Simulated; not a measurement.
# Tl4Ag2S8Nb2, PBEsol: a self-consistent calculation at fixed positions

Program: an electronic-structure code (development build), plane waves with its own PAW datasets. The cell is a known structure type with other elements put in, at an estimated volume. It was generated, and needn't be a real material.

## Input

Lengths are in Å, energies in eV and positions fractional. Keys for the starting density, mixing and convergence are left out.

```yaml
crystal:
  lattice:
    - [-5.472427, 0.0, 0.0]
    - [2.736213, 0.0, 11.345971]
    - [2.736213, 6.526005, 0.0]
  atoms:
    - { symbol: Tl, position: [0.946, 0.892, 0.25] }
    - { symbol: Tl, position: [0.304, 0.608, 0.25] }
    - { symbol: Tl, position: [0.054, 0.108, 0.75] }
    - { symbol: Tl, position: [0.696, 0.392, 0.75] }
    - { symbol: Ag, position: [0.625, 0.25, 0.25] }
    - { symbol: Ag, position: [0.375, 0.75, 0.75] }
    - { symbol: S, position: [0.6311, 0.8556, 0.5642] }
    - { symbol: S, position: [0.2245, 0.8556, 0.9358] }
    - { symbol: S, position: [0.7113, 0.6444, 0.9358] }
    - { symbol: S, position: [0.9331, 0.6444, 0.5642] }
    - { symbol: S, position: [0.3689, 0.1444, 0.4358] }
    - { symbol: S, position: [0.7755, 0.1444, 0.0642] }
    - { symbol: S, position: [0.2887, 0.3556, 0.0642] }
    - { symbol: S, position: [0.0669, 0.3556, 0.4358] }
    - { symbol: Nb, position: [0.125, 0.25, 0.25] }
    - { symbol: Nb, position: [0.875, 0.75, 0.75] }
kpoints:
  mp_grid: { grid: [4, 2, 3], shift: [0.0, 0.0, 0.5] }
magnetization:
  spin_polarized: false
scf:
  occupations: { method: fermi_dirac }
  lower_state_search: "off"
hamiltonian:
  pseudopotentials: { kind: paw }
  xc: pbesol
basis:
  ecutwfc: 420
```

## Result

- Free energy: -76298.7696 eV per cell, -4768.6731 eV per atom (its zero depends on the PAW datasets)
- Energy extrapolated to zero smearing: -76298.7695 eV per cell
- Valence electrons: 164
- k-points at the start of the run: 14
- Spin: not polarised

Electrons near each atom are the smooth valence density's integral over a sphere (radii in Å: Tl 1.40, Ag 1.40, S 1.32, Nb 1.40). The spheres may overlap, only waves up to 11 Å⁻¹ are summed, and the values aren't ionic charges.

| Atom | Electrons |
|---|---|
| Tl 1 | 11.11 |
| Tl 2 | 11.11 |
| Tl 3 | 11.11 |
| Tl 4 | 11.11 |
| Ag 5 | 18.53 |
| Ag 6 | 18.53 |
| S 7 | 5.74 |
| S 8 | 5.74 |
| S 9 | 5.74 |
| S 10 | 5.74 |
| S 11 | 5.74 |
| S 12 | 5.74 |
| S 13 | 5.74 |
| S 14 | 5.74 |
| Nb 15 | 13.11 |
| Nb 16 | 13.11 |

Long-wave Fourier components of the smooth valence density, as its integral over the cell times exp(-iG·r), in electrons:

| h k l | d, Å | Re | Im |
|---|---|---|---|
| 0 2 0 | 5.673 | -54.9 | 0.00 |
| 0 1 1 | 5.657 | -40.0 | 0.00 |
| 0 1 -1 | 5.657 | 40.0 | 0.00 |
| 1 0 0 | 4.926 | 4.84 | 0.00 |
| 1 0 -1 | 4.926 | 4.84 | 0.00 |
| 1 -1 0 | 4.926 | 4.84 | 0.00 |
| 1 -1 -1 | 4.926 | -4.84 | 0.00 |
| 1 -2 -1 | 4.198 | 20.5 | 0.00 |
| 1 1 0 | 4.198 | 20.5 | 0.00 |
| 1 -2 0 | 4.198 | 20.5 | 0.00 |
| 1 1 -1 | 4.198 | -20.5 | 0.00 |
| 1 2 0 | 3.375 | 0.74 | 0.00 |
| 1 2 -1 | 3.375 | 0.74 | 0.00 |
| 1 -3 0 | 3.375 | 0.74 | 0.00 |

This state isn't known to be the ground state.
